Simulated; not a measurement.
# HgO2K2, a composed functional: a self-consistent calculation at fixed positions

Program: an electronic-structure code (development build), plane waves with its own PAW datasets. The cell is a known structure type with other elements put in, at an estimated volume, with no exact symmetry. It was generated, and needn't be a real material.

## Input

Lengths are in Å, energies in eV and positions fractional. Keys for the starting density, mixing and convergence are left out.

```yaml
crystal:
  lattice:
    - [0.13519281, 4.04393569, -0.02212509]
    - [3.95575179, 0.13519281, 0.05636508]
    - [1.94500773, 2.12899972, -6.99809891]
  atoms:
    - { symbol: Hg, position: [0.972367, 0.989478, 0.028112] }
    - { symbol: O, position: [0.185989, 0.16539, 0.721616] }
    - { symbol: O, position: [0.867509, 0.822626, 0.275621] }
    - { symbol: K, position: [0.383893, 0.402426, 0.313726] }
    - { symbol: K, position: [0.717502, 0.706892, 0.645899] }
kpoints:
  mp_grid: { grid: [5, 5, 3], shift: [0.5, 0.0, 0.0] }
magnetization:
  spin_polarized: false
scf:
  occupations: { method: cold, width: 0.0575 }
  lower_state_search: "off"
hamiltonian:
  pseudopotentials: { kind: paw }
  xc: { exchange: slater, correlation: pbe }
basis:
  ecutwfc: 420
```

## Result

- Free energy: -17473.1170 eV per cell, -3494.6234 eV per atom (its zero depends on the PAW datasets)
- Energy extrapolated to zero smearing: -17473.1170 eV per cell
- Valence electrons: 50
- k-points at the start of the run: 38
- Spin: not polarised

Electrons near each atom are the smooth valence density's integral over a sphere (radii in Å: Hg 1.40, O 0.95, K 1.40). The spheres may overlap, only waves up to 11 Å⁻¹ are summed, and the values aren't ionic charges.

| Atom | Electrons |
|---|---|
| Hg 1 | 19.12 |
| O 2 | 5.42 |
| O 3 | 5.73 |
| K 4 | 7.88 |
| K 5 | 7.85 |

Long-wave Fourier components of the smooth valence density, as the integral over the cell of the density times exp(-iG·r), in electrons:

| h k l | d, Å | Re | Im |
|---|---|---|---|
| 0 0 1 | 7.013 | 7.98 | -4.05 |
| 1 0 1 | 3.892 | 16.4 | -0.08 |
| 1 0 0 | 3.866 | 14.2 | 3.54 |
| 0 1 0 | 3.829 | 12.9 | 3.50 |
| 0 1 1 | 3.772 | 17.6 | -0.17 |
| 0 0 2 | 3.506 | -1.90 | -6.39 |
| 1 0 2 | 3.075 | 15.6 | -1.84 |
| 0 1 -1 | 3.061 | 12.7 | -1.88 |
| 1 0 -1 | 3.037 | 12.7 | 1.37 |
| 0 1 2 | 2.974 | 15.2 | -4.74 |
| 1 1 1 | 2.923 | 28.7 | -5.19 |
| 1 -1 0 | 2.731 | 28.5 | -0.23 |
| 1 1 0 | 2.710 | 3.94 | 5.63 |
| 1 1 2 | 2.686 | 7.60 | 0.60 |

This state isn't known to be the ground state.
